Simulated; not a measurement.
# Pt4P8, a composed functional: a self-consistent calculation at fixed positions

Program: an electronic-structure code (development build), plane waves with its own PAW datasets. The cell is strained, with displaced atoms. It was generated, and needn't be a real material.

## Input

Lengths are in Å, energies in eV and positions fractional. Keys for the starting density, mixing and convergence are left out.

```yaml
crystal:
  lattice:
    - [5.603159, -0.006927, -0.001566]
    - [-0.006927, 5.616599, -0.005996]
    - [-0.001566, -0.005996, 5.557081]
  atoms:
    - { symbol: Pt, position: [0.952042, 0.012962, 0.995004] }
    - { symbol: Pt, position: [0.480839, 0.966272, 0.477163] }
    - { symbol: Pt, position: [0.473889, 0.505779, 0.024474] }
    - { symbol: Pt, position: [0.022297, 0.522926, 0.49238] }
    - { symbol: P, position: [0.396665, 0.366907, 0.359068] }
    - { symbol: P, position: [0.154738, 0.645827, 0.862083] }
    - { symbol: P, position: [0.869393, 0.129765, 0.608409] }
    - { symbol: P, position: [0.627031, 0.909559, 0.144515] }
    - { symbol: P, position: [0.626373, 0.603142, 0.623186] }
    - { symbol: P, position: [0.881841, 0.381394, 0.15054] }
    - { symbol: P, position: [0.119509, 0.900515, 0.346523] }
    - { symbol: P, position: [0.370727, 0.127967, 0.848405] }
kpoints:
  mp_grid: { grid: [3, 3, 3], shift: [0.5, 0.5, 0.5] }
magnetization:
  spin_polarized: false
scf:
  occupations: { method: fermi_dirac }
  lower_state_search: "off"
hamiltonian:
  pseudopotentials: { kind: paw }
  xc: { exchange: { rpbe: 0.57, slater: 0.43 }, correlation: pbe }
basis:
  ecutwfc: 420
```

## Result

- Free energy: -55396.9291 eV per cell, -4616.4108 eV per atom (its zero depends on the PAW datasets)
- Energy extrapolated to zero smearing: -55396.9222 eV per cell
- Valence electrons: 112
- k-points at the start of the run: 14
- Spin: not polarised

Electrons near each atom are the smooth valence density's integral over a sphere (radii in Å: Pt 1.40, P 1.39). The spheres may overlap, only waves up to 11 Å⁻¹ are summed, and the values aren't ionic charges.

| Atom | Electrons |
|---|---|
| Pt 1 | 17.79 |
| Pt 2 | 17.90 |
| Pt 3 | 17.76 |
| Pt 4 | 17.64 |
| P 5 | 5.42 |
| P 6 | 5.10 |
| P 7 | 4.85 |
| P 8 | 5.77 |
| P 9 | 4.87 |
| P 10 | 5.03 |
| P 11 | 5.30 |
| P 12 | 4.73 |

Long-wave Fourier components of the smooth valence density, as its integral over the cell times exp(-iG·r), in electrons:

| h k l | d, Å | Re | Im |
|---|---|---|---|
| 0 1 0 | 5.617 | 0.51 | 3.51 |
| 1 0 0 | 5.603 | -1.12 | -1.96 |
| 0 0 1 | 5.557 | -0.95 | -5.84 |
| 1 -1 0 | 3.972 | -1.33 | 8.05 |
| 1 1 0 | 3.962 | 2.05 | 4.15 |
| 0 1 -1 | 3.955 | 0.58 | -5.08 |
| 1 0 -1 | 3.947 | -0.45 | 0.99 |
| 0 1 1 | 3.946 | 0.73 | -3.87 |
| 1 0 1 | 3.945 | -0.17 | 7.17 |
| 1 -1 1 | 3.233 | 39.6 | 6.48 |
| 1 -1 -1 | 3.229 | 38.6 | 4.96 |
| 1 1 -1 | 3.229 | 39.3 | 4.24 |
| 1 1 1 | 3.223 | 38.9 | 5.94 |
| 0 2 0 | 2.808 | 40.1 | -1.19 |

This state isn't known to be the ground state.
